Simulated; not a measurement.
# Ti2Os2, PBE: a self-consistent calculation at fixed positions

Program: an electronic-structure code (development build), plane waves with its own PAW datasets. The cell is disordered. It was generated, and needn't be a real material.

## Input

Lengths are in Å, energies in eV and positions fractional. Keys for the starting density, mixing and convergence are left out.

```yaml
crystal:
  lattice:
    - [4.31982, -0.19196, -0.398081]
    - [0.120122, 3.888745, -0.037622]
    - [0.626072, -0.980578, 3.568415]
  atoms:
    - { symbol: Ti, position: [0.918205, 0.831004, 0.757577] }
    - { symbol: Ti, position: [0.353707, 0.786925, 0.154686] }
    - { symbol: Os, position: [0.822592, 0.425822, 0.170602] }
    - { symbol: Os, position: [0.449742, 0.19226, 0.741528] }
kpoints:
  mp_grid: { grid: [4, 5, 5], shift: [0.0, 0.0, 0.0] }
magnetization:
  spin_polarized: false
scf:
  occupations: { method: fermi_dirac, width: 0.0585 }
  lower_state_search: "off"
hamiltonian:
  pseudopotentials: { kind: paw }
  xc: pbe
basis:
  ecutwfc: 420
```

## Result

- Free energy: -27766.2917 eV per cell, -6941.5729 eV per atom (its zero depends on the PAW datasets)
- Energy extrapolated to zero smearing: -27766.2691 eV per cell
- Valence electrons: 56
- k-points at the start of the run: 51
- Spin: not polarised

Electrons near each atom are the smooth valence density's integral over a sphere (radii in Å: Ti 1.40, Os 1.40). The spheres may overlap, only waves up to 11 Å⁻¹ are summed, and the values aren't ionic charges.

| Atom | Electrons |
|---|---|
| Ti 1 | 11.66 |
| Ti 2 | 11.66 |
| Os 3 | 15.30 |
| Os 4 | 15.30 |

Long-wave Fourier components of the smooth valence density, as its integral over the cell times exp(-iG·r), in electrons:

| h k l | d, Å | Re | Im |
|---|---|---|---|
| 1 0 0 | 4.324 | -3.71 | 4.27 |
| 0 1 0 | 3.751 | 0.23 | 0.62 |
| 0 0 1 | 3.604 | 9.74 | 2.76 |
| 0 1 -1 | 3.031 | -7.49 | -9.91 |
| 1 0 1 | 2.900 | 1.61 | -1.07 |
| 1 1 0 | 2.850 | -0.99 | -0.35 |
| 1 -1 0 | 2.817 | -7.59 | -14.4 |
| 1 0 -1 | 2.653 | -1.07 | 2.34 |
| 1 -1 1 | 2.563 | 3.08 | 14.6 |
| 1 1 -1 | 2.408 | 23.7 | 1.64 |
| 0 1 1 | 2.311 | 1.09 | 11.5 |
| 2 0 0 | 2.162 | 2.49 | 17.8 |
| 1 1 1 | 2.096 | -15.4 | -11.0 |
| 1 -1 -1 | 1.985 | -10.5 | -11.1 |

This state isn't known to be the ground state.
